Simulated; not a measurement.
# CsIO3, PBE: a self-consistent calculation at fixed positions

Program: an electronic-structure code (development build), plane waves with its own PAW datasets. The cell is a slab in vacuum. It was generated, and needn't be a real material.

## Input

Lengths are in Å, energies in eV and positions fractional. Keys for the starting density, mixing and convergence are left out.

```yaml
crystal:
  lattice:
    - [4.785193, 0.0, 0.0]
    - [0.130337, -4.638474, 0.0]
    - [0.0, 0.0, 15.456219]
  atoms:
    - { symbol: Cs, position: [0.358894, 0.322262, 0.263434] }
    - { symbol: I, position: [0.806489, 0.800957, 0.132642] }
    - { symbol: O, position: [0.430121, 0.785072, 0.133398] }
    - { symbol: O, position: [0.858933, 0.734863, 0.010131] }
    - { symbol: O, position: [0.844541, 0.406578, 0.141196] }
kpoints:
  mp_grid: { grid: [4, 4, 1], shift: [0.0, 0.0, 0.0] }
magnetization:
  spin_polarized: false
scf:
  occupations: { method: fermi_dirac }
  lower_state_search: "off"
hamiltonian:
  pseudopotentials: { kind: paw }
  xc: pbe
basis:
  ecutwfc: 420
```

## Result

- Free energy: -14880.1965 eV per cell, -2976.0393 eV per atom (its zero depends on the PAW datasets)
- Energy extrapolated to zero smearing: -14880.1944 eV per cell
- Valence electrons: 44
- k-points at the start of the run: 10
- Spin: not polarised

Electrons near each atom are the smooth valence density's integral over a sphere (radii in Å: Cs 1.40, I 1.40, O 0.95). The spheres may overlap, only waves up to 11 Å⁻¹ are summed, and the values aren't ionic charges.

| Atom | Electrons |
|---|---|
| Cs 1 | 6.69 |
| I 2 | 15.84 |
| O 3 | 5.70 |
| O 4 | 5.47 |
| O 5 | 5.68 |

Long-wave Fourier components of the smooth valence density, as its integral over the cell times exp(-iG·r), in electrons:

| h k l | d, Å | Re | Im |
|---|---|---|---|
| 0 0 1 | 15.456 | 24.4 | -30.0 |
| 0 0 2 | 7.728 | -4.65 | -26.3 |
| 0 0 3 | 5.152 | -13.4 | -8.99 |
| 1 0 0 | 4.783 | 2.57 | 14.3 |
| 0 1 0 | 4.638 | -2.18 | 15.0 |
| 1 0 1 | 4.569 | 12.1 | 15.0 |
| 1 0 -1 | 4.569 | -1.47 | 12.7 |
| 0 1 1 | 4.443 | 6.44 | 17.4 |
| 0 1 -1 | 4.443 | -5.75 | 13.4 |
| 1 0 2 | 4.067 | 20.2 | 2.46 |
| 1 0 -2 | 4.067 | -8.78 | 9.11 |
| 0 1 2 | 3.977 | 16.8 | 7.20 |
| 0 1 -2 | 3.977 | -12.9 | 9.03 |
| 0 0 4 | 3.864 | -11.9 | 2.74 |

This state isn't known to be the ground state.
